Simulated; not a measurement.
# Hf2Zn4, PBE: a self-consistent calculation at fixed positions

Program: an electronic-structure code (development build), plane waves with its own PAW datasets. The cell is a known structure type with other elements put in, then strained and with its atoms displaced. It was generated, and needn't be a real material.

## Input

Lengths are in Å, energies in eV and positions fractional. Keys for the starting density, mixing and convergence are left out.

```yaml
crystal:
  lattice:
    - [0.026301, 3.660879, 3.708975]
    - [3.785541, -0.095073, 3.830348]
    - [3.704691, 3.701403, -0.014223]
  atoms:
    - { symbol: Hf, position: [0.988076, 0.038439, 0.975454] }
    - { symbol: Hf, position: [0.261427, 0.236659, 0.267108] }
    - { symbol: Zn, position: [0.594162, 0.659695, 0.624135] }
    - { symbol: Zn, position: [0.150411, 0.611619, 0.619046] }
    - { symbol: Zn, position: [0.611895, 0.623313, 0.15813] }
    - { symbol: Zn, position: [0.591561, 0.156729, 0.653377] }
kpoints:
  mp_grid: { grid: [4, 4, 4], shift: [0.5, 0.5, 0.0] }
magnetization:
  spin_polarized: false
scf:
  occupations: { method: fermi_dirac }
  lower_state_search: "off"
hamiltonian:
  pseudopotentials: { kind: paw }
  xc: pbe
basis:
  ecutwfc: 420
```

## Result

- Free energy: -44719.5824 eV per cell, -7453.2637 eV per atom (its zero depends on the PAW datasets)
- Energy extrapolated to zero smearing: -44719.4841 eV per cell
- Valence electrons: 100
- k-points at the start of the run: 32
- Spin: not polarised

Electrons near each atom are the smooth valence density's integral over a sphere (radii in Å: Hf 1.40, Zn 1.40). The spheres may overlap, only waves up to 11 Å⁻¹ are summed, and the values aren't ionic charges.

| Atom | Electrons |
|---|---|
| Hf 1 | 23.86 |
| Hf 2 | 23.89 |
| Zn 3 | 11.44 |
| Zn 4 | 11.47 |
| Zn 5 | 11.42 |
| Zn 6 | 11.46 |

Long-wave Fourier components of the smooth valence density, as its integral over the cell times exp(-iG·r), in electrons:

| h k l | d, Å | Re | Im |
|---|---|---|---|
| 0 1 0 | 4.439 | 7.68 | -12.6 |
| 0 0 1 | 4.314 | 3.84 | -4.01 |
| 1 1 1 | 4.292 | 6.91 | 8.81 |
| 1 0 0 | 4.253 | 1.00 | -9.96 |
| 1 1 0 | 3.774 | 0.97 | -3.52 |
| 0 1 1 | 3.731 | 4.41 | -1.81 |
| 1 0 1 | 3.727 | 4.29 | 8.05 |
| 0 1 -1 | 2.700 | 30.5 | -6.11 |
| 1 2 1 | 2.691 | 32.2 | 0.05 |
| 1 -1 0 | 2.655 | 30.9 | 4.94 |
| 1 1 2 | 2.618 | 30.7 | -0.99 |
| 1 0 -1 | 2.616 | 31.0 | 3.01 |
| 2 1 1 | 2.605 | 31.2 | -1.39 |
| 1 2 0 | 2.315 | 23.1 | 16.6 |

This state isn't known to be the ground state.
